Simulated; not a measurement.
# Sm2Co10, PBE: a self-consistent calculation at fixed positions

Program: an electronic-structure code (development build), plane waves with its own PAW datasets. The cell matches entry 1524132 of the Crystallography Open Database, at 1.017 times its volume per atom.

## Input

Lengths are in Å, energies in eV and positions fractional. Keys for the starting density, mixing and convergence are left out.

```yaml
crystal:
  lattice:
    - [5.03056785, 0.0, 3.98663954]
    - [-2.51528393, 4.35660049, 0.0]
    - [5.03056785, 0.0, -3.98663954]
  atoms:
    - { symbol: Sm, position: [0.0, 0.0, 0.0], spin: 5.0 }
    - { symbol: Sm, position: [0.5, 0.0, 0.5], spin: 5.0 }
    - { symbol: Co, position: [0.16665, 0.6667, 0.16665], spin: 3.0 }
    - { symbol: Co, position: [0.66665, 0.6667, 0.66665], spin: 3.0 }
    - { symbol: Co, position: [0.3333, 0.3333, 0.3333], spin: 3.0 }
    - { symbol: Co, position: [0.8333, 0.3333, 0.8333], spin: 3.0 }
    - { symbol: Co, position: [0.0, 0.0, 0.5], spin: 3.0 }
    - { symbol: Co, position: [0.5, 0.0, 0.0], spin: 3.0 }
    - { symbol: Co, position: [0.0, 0.5, 0.5], spin: 3.0 }
    - { symbol: Co, position: [0.5, 0.5, 0.0], spin: 3.0 }
    - { symbol: Co, position: [0.25, 0.5, 0.75], spin: 3.0 }
    - { symbol: Co, position: [0.75, 0.5, 0.25], spin: 3.0 }
kpoints:
  mp_grid: { grid: [3, 4, 3], shift: [0.0, 0.0, 0.0] }
magnetization:
  spin_polarized: true
scf:
  occupations: { method: gaussian, width: 0.0668 }
hamiltonian:
  pseudopotentials: { kind: paw }
  xc: pbe
basis:
  ecutwfc: 420
```

## Result

- Free energy: -67750.7538 eV per cell, -5645.8962 eV per atom (its zero depends on the PAW datasets)
- Energy extrapolated to zero smearing: -67750.7232 eV per cell
- Valence electrons: 202
- k-points at the start of the run: 14
- Spin: collinear

Electrons near each atom are the smooth valence density's integral over a sphere (radii in Å: Sm 1.40, Co 1.39). The spheres may overlap, only waves up to 11 Å⁻¹ are summed, and the values aren't ionic charges. The spin moments are the program's own, from other spheres that don't overlap.

| Atom | Electrons | Spin moment, μB |
|---|---|---|
| Sm 1 | 13.82 | -5.54 |
| Sm 2 | 13.82 | -5.54 |
| Co 3 | 16.79 | 1.70 |
| Co 4 | 16.79 | 1.70 |
| Co 5 | 16.79 | 1.70 |
| Co 6 | 16.79 | 1.70 |
| Co 7 | 16.83 | 1.66 |
| Co 8 | 16.83 | 1.66 |
| Co 9 | 16.83 | 1.66 |
| Co 10 | 16.83 | 1.66 |
| Co 11 | 16.83 | 1.67 |
| Co 12 | 16.83 | 1.67 |

Long-wave Fourier components of the smooth valence density, as its integral over the cell times exp(-iG·r), in electrons:

| h k l | d, Å | Re | Im |
|---|---|---|---|
| 0 1 0 | 4.357 | -35.1 | 0.00 |
| 1 -1 1 | 4.357 | -35.1 | -0.01 |
| 1 0 1 | 4.357 | -35.1 | -0.01 |
| 1 0 -1 | 3.987 | -6.36 | 0.00 |
| 1 -1 -1 | 2.941 | 17.1 | 0.00 |
| 1 1 -1 | 2.941 | 17.1 | 0.00 |
| 0 1 -2 | 2.941 | 17.1 | 0.01 |
| 2 -1 0 | 2.941 | 17.1 | -0.01 |
| 0 0 2 | 2.941 | 17.1 | -0.01 |
| 2 0 0 | 2.941 | 17.1 | -0.01 |
| 1 -2 1 | 2.515 | 36.9 | 0.01 |
| 1 1 1 | 2.515 | 36.9 | 0.01 |
| 2 -1 2 | 2.515 | 36.9 | 0.03 |
| 0 2 0 | 2.178 | 52.5 | 0.00 |

This state isn't known to be the ground state. An open f shell has many self-consistent states, and a run often ends in a higher one.
